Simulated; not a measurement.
# Pd2Tl4, r2SCAN: a self-consistent calculation at fixed positions

Program: an electronic-structure code (development build), plane waves with its own PAW datasets. The cell is strained, with displaced atoms. It was generated, and needn't be a real material.

## Input

Lengths are in Å, energies in eV and positions fractional. Keys for the starting density, mixing and convergence are left out.

```yaml
crystal:
  lattice:
    - [-3.409719, 3.383463, 2.962758]
    - [3.306207, -3.466108, 2.938392]
    - [3.424196, 3.480585, -3.059263]
  atoms:
    - { symbol: Pd, position: [0.292699, 0.23368, 0.015761] }
    - { symbol: Pd, position: [0.794244, 0.749105, 0.051442] }
    - { symbol: Tl, position: [0.67228, 0.1845, 0.818702] }
    - { symbol: Tl, position: [0.201835, 0.418378, 0.530082] }
    - { symbol: Tl, position: [0.323692, 0.908277, 0.166411] }
    - { symbol: Tl, position: [0.812812, 0.71306, 0.561396] }
kpoints:
  mp_grid: { grid: [4, 4, 4], shift: [0.0, 0.0, 0.0] }
magnetization:
  spin_polarized: false
scf:
  occupations: { method: fermi_dirac }
  lower_state_search: "off"
hamiltonian:
  pseudopotentials: { kind: paw }
  xc: r2scan
basis:
  ecutwfc: 500
```

## Result

- Free energy: -59804.9892 eV per cell, -9967.4982 eV per atom (its zero depends on the PAW datasets)
- Energy extrapolated to zero smearing: -59804.9369 eV per cell
- Valence electrons: 88
- k-points at the start of the run: 36
- Spin: not polarised

Electrons near each atom are the smooth valence density's integral over a sphere (radii in Å: Pd 1.40, Tl 1.40). The spheres may overlap, only waves up to 11 Å⁻¹ are summed, and the values aren't ionic charges.

| Atom | Electrons |
|---|---|
| Pd 1 | 17.54 |
| Pd 2 | 17.37 |
| Tl 3 | 11.33 |
| Tl 4 | 11.28 |
| Tl 5 | 11.57 |
| Tl 6 | 11.38 |

Long-wave Fourier components of the smooth valence density, as its integral over the cell times exp(-iG·r), in electrons:

| h k l | d, Å | Re | Im |
|---|---|---|---|
| 0 0 1 | 4.812 | 19.5 | -0.30 |
| 1 -1 0 | 4.795 | 20.2 | -11.6 |
| 0 1 -1 | 4.535 | 4.19 | 0.27 |
| 1 0 -1 | 4.514 | 3.29 | -1.32 |
| 1 0 0 | 4.412 | -2.05 | -0.42 |
| 0 1 0 | 4.359 | 2.70 | 1.14 |
| 1 -1 1 | 3.431 | 5.22 | -17.3 |
| 1 -1 -1 | 3.364 | 13.6 | -9.87 |
| 1 1 -1 | 2.948 | 2.07 | -6.29 |
| 0 1 -2 | 2.763 | -24.2 | 1.47 |
| 1 0 -2 | 2.741 | 9.33 | -0.75 |
| 1 -2 1 | 2.720 | 12.1 | 7.18 |
| 2 -1 -1 | 2.707 | -21.3 | -7.84 |
| 2 -1 0 | 2.701 | 13.5 | 5.16 |

This state isn't known to be the ground state.
